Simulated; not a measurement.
# SrSnHGa, PBE: a self-consistent calculation at fixed positions

Program: an electronic-structure code (development build), plane waves with its own PAW datasets. The cell matches entry 4124022 of the Crystallography Open Database, at 1.024 times its volume per atom.

## Input

Lengths are in Å, energies in eV and positions fractional. Keys for the starting density, mixing and convergence are left out.

```yaml
crystal:
  lattice:
    - [4.518116, 0.0, 0.0]
    - [-2.259058, 3.912808, 0.0]
    - [0.0, 0.0, 5.23198]
  atoms:
    - { symbol: Sr, position: [0.0, 0.0, 0.0] }
    - { symbol: Sn, position: [0.3333, 0.6667, 0.4521] }
    - { symbol: H, position: [0.6667, 0.3333, 0.9366] }
    - { symbol: Ga, position: [0.6667, 0.3333, 0.6006] }
kpoints:
  mp_grid: { grid: [5, 5, 4], shift: [0.0, 0.0, 0.0] }
magnetization:
  spin_polarized: false
scf:
  occupations: { method: fermi_dirac, width: 0.0141 }
  lower_state_search: "off"
hamiltonian:
  pseudopotentials: { kind: paw }
  xc: pbe
basis:
  ecutwfc: 420
```

## Result

- Free energy: -13369.0929 eV per cell, -3342.2732 eV per atom (its zero depends on the PAW datasets)
- Energy extrapolated to zero smearing: -13369.0929 eV per cell
- Valence electrons: 38
- k-points at the start of the run: 33
- Spin: not polarised

Electrons near each atom are the smooth valence density's integral over a sphere (radii in Å: Sr 1.40, Sn 1.40, H 0.66, Ga 1.40). The spheres may overlap, only waves up to 11 Å⁻¹ are summed, and the values aren't ionic charges.

| Atom | Electrons |
|---|---|
| Sr 1 | 7.99 |
| Sn 2 | 12.33 |
| H 3 | 0.66 |
| Ga 4 | 12.08 |

Long-wave Fourier components of the smooth valence density, as its integral over the cell times exp(-iG·r), in electrons:

| h k l | d, Å | Re | Im |
|---|---|---|---|
| 0 0 1 | 5.232 | -11.9 | 3.63 |
| 1 0 0 | 3.913 | -4.62 | 0.98 |
| 0 1 0 | 3.913 | -4.62 | -0.98 |
| 1 -1 0 | 3.913 | -4.63 | -0.98 |
| 1 0 1 | 3.134 | 5.07 | -0.51 |
| 1 0 -1 | 3.134 | 19.5 | 2.69 |
| 0 1 1 | 3.134 | 19.5 | -2.69 |
| 0 1 -1 | 3.134 | 5.07 | 0.51 |
| 1 -1 1 | 3.134 | 19.5 | -2.69 |
| 1 -1 -1 | 3.134 | 5.08 | 0.52 |
| 0 0 2 | 2.616 | 12.7 | -3.53 |
| 1 1 0 | 2.259 | 17.2 | 0.00 |
| 2 -1 0 | 2.259 | 17.2 | 0.00 |
| 1 -2 0 | 2.259 | 17.2 | 0.00 |

This state isn't known to be the ground state.
